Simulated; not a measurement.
# FeSe, PBE: a self-consistent calculation at fixed positions

Program: an electronic-structure code (development build), plane waves with its own PAW datasets. The cell is a known structure type with other elements put in, then strained and with its atoms displaced. It was generated, and needn't be a real material.

## Input

Lengths are in Å, energies in eV and positions fractional. Keys for the starting density, mixing and convergence are left out.

```yaml
crystal:
  lattice:
    - [-0.021948, 2.672344, 2.65735]
    - [2.682859, -0.01799, 2.653392]
    - [2.676993, 2.66252, -0.012124]
  atoms:
    - { symbol: Fe, position: [0.043571, 0.956564, 0.077021] }
    - { symbol: Se, position: [0.204935, 0.236148, 0.257911] }
kpoints:
  mp_grid: { grid: [6, 6, 6], shift: [0.0, 0.5, 0.5] }
magnetization:
  spin_polarized: false
scf:
  occupations: { method: fermi_dirac }
  lower_state_search: "off"
hamiltonian:
  pseudopotentials: { kind: paw }
  xc: pbe
basis:
  ecutwfc: 420
```

## Result

- Free energy: -9947.9862 eV per cell, -4973.9931 eV per atom (its zero depends on the PAW datasets)
- Energy extrapolated to zero smearing: -9947.9361 eV per cell
- Valence electrons: 32
- k-points at the start of the run: 108
- Spin: not polarised

Electrons near each atom are the smooth valence density's integral over a sphere (radii in Å: Fe 1.40, Se 1.40). The spheres may overlap, only waves up to 11 Å⁻¹ are summed, and the values aren't ionic charges.

| Atom | Electrons |
|---|---|
| Fe 1 | 16.29 |
| Se 2 | 15.74 |

Long-wave Fourier components of the smooth valence density, as the integral over the cell of the density times exp(-iG·r), in electrons:

| h k l | d, Å | Re | Im |
|---|---|---|---|
| 1 0 0 | 3.104 | 14.3 | -13.8 |
| 0 1 0 | 3.098 | 12.2 | -7.90 |
| 0 0 1 | 3.089 | 9.74 | -16.5 |
| 1 1 1 | 3.070 | 6.76 | 4.95 |
| 0 1 1 | 2.691 | 0.41 | -2.67 |
| 1 0 1 | 2.676 | -2.02 | -9.72 |
| 1 1 0 | 2.661 | 1.34 | -3.67 |
| 1 -1 0 | 1.907 | 14.2 | -2.73 |
| 1 0 -1 | 1.898 | 14.9 | 4.11 |
| 0 1 -1 | 1.890 | 13.1 | 6.47 |
| 1 1 2 | 1.888 | 11.5 | -4.59 |
| 1 2 1 | 1.887 | 14.4 | 1.21 |
| 2 1 1 | 1.884 | 11.8 | -1.31 |
| 1 -1 -1 | 1.627 | 5.15 | 5.59 |

This state isn't known to be the ground state. Spin polarisation was switched off, and a magnetic state may lie much lower.
